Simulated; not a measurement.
# H6Er2O6, LDA: a self-consistent calculation at fixed positions

Program: an electronic-structure code (development build), plane waves with its own PAW datasets. The cell is strained, with displaced atoms. It was generated, and needn't be a real material.

## Input

Lengths are in Å, energies in eV and positions fractional. Keys for the starting density, mixing and convergence are left out.

```yaml
crystal:
  lattice:
    - [6.103132, -0.186541, 0.037388]
    - [-3.213115, 5.534865, 0.073288]
    - [0.021123, 0.060004, 3.59986]
  atoms:
    - { symbol: H, position: [0.235012, 0.140178, 0.239388] }
    - { symbol: H, position: [0.088477, 0.226861, 0.746125] }
    - { symbol: H, position: [0.860821, 0.088558, 0.2546] }
    - { symbol: H, position: [0.772075, 0.862432, 0.755737] }
    - { symbol: H, position: [0.905571, 0.766484, 0.25577] }
    - { symbol: H, position: [0.141246, 0.911439, 0.757671] }
    - { symbol: Er, position: [0.33596, 0.662318, 0.244739] }
    - { symbol: Er, position: [0.664419, 0.337154, 0.753252] }
    - { symbol: O, position: [0.393146, 0.308663, 0.251414] }
    - { symbol: O, position: [0.088346, 0.391129, 0.750325] }
    - { symbol: O, position: [0.685316, 0.084858, 0.254016] }
    - { symbol: O, position: [0.610761, 0.69334, 0.759721] }
    - { symbol: O, position: [0.912397, 0.607024, 0.243314] }
    - { symbol: O, position: [0.312563, 0.917533, 0.753062] }
kpoints:
  mp_grid: { grid: [4, 4, 5], shift: [0.5, 0.0, 0.5] }
magnetization:
  spin_polarized: true
scf:
  occupations: { method: fermi_dirac }
hamiltonian:
  pseudopotentials: { kind: paw }
  xc: lda
basis:
  ecutwfc: 420
```

## Result

- Free energy: -27160.3950 eV per cell, -1940.0282 eV per atom (its zero depends on the PAW datasets)
- Energy extrapolated to zero smearing: -27160.0875 eV per cell
- Valence electrons: 86
- k-points at the start of the run: 40
- Spin: collinear
- Total spin moment of the cell: about 6.0 μB

Electrons near each atom are the smooth valence density's integral over a sphere (radii in Å: H 0.66, Er 1.40, O 0.95). The spheres may overlap, only waves up to 11 Å⁻¹ are summed, and the values aren't ionic charges. The spin moments are the program's own, from other spheres that don't overlap.

| Atom | Electrons | Spin moment, μB |
|---|---|---|
| H 1 | 0.98 | 0.00 |
| H 2 | 0.86 | 0.00 |
| H 3 | 0.85 | 0.00 |
| H 4 | 0.96 | 0.00 |
| H 5 | 0.87 | 0.00 |
| H 6 | 0.92 | 0.00 |
| Er 7 | 19.87 | 2.85 |
| Er 8 | 19.87 | 2.86 |
| O 9 | 5.79 | 0.01 |
| O 10 | 5.75 | 0.02 |
| O 11 | 5.72 | 0.02 |
| O 12 | 5.78 | 0.01 |
| O 13 | 5.75 | 0.02 |
| O 14 | 5.75 | 0.02 |

Long-wave Fourier components of the smooth valence density, as its integral over the cell times exp(-iG·r), in electrons:

| h k l | d, Å | Re | Im |
|---|---|---|---|
| 1 -1 0 | 5.458 | -18.1 | -0.13 |
| 0 1 0 | 5.432 | -20.2 | -0.14 |
| 1 0 0 | 5.183 | -20.2 | 0.09 |
| 0 0 1 | 3.598 | 1.34 | 0.00 |
| 1 -2 0 | 3.199 | 18.7 | -0.27 |
| 0 1 1 | 3.048 | 16.5 | 0.87 |
| 2 -1 0 | 3.047 | 19.4 | 0.02 |
| 1 1 0 | 3.034 | 18.0 | 0.03 |
| 1 -1 -1 | 3.011 | -17.9 | -0.11 |
| 1 -1 1 | 2.997 | 17.5 | 0.07 |
| 1 0 1 | 2.995 | -17.5 | 0.09 |
| 0 1 -1 | 2.954 | -17.4 | 0.47 |
| 1 0 -1 | 2.918 | 16.4 | -0.26 |
| 2 -2 0 | 2.729 | -16.3 | 0.22 |

This state isn't known to be the ground state. An open f shell has many self-consistent states, and a run often ends in a higher one.
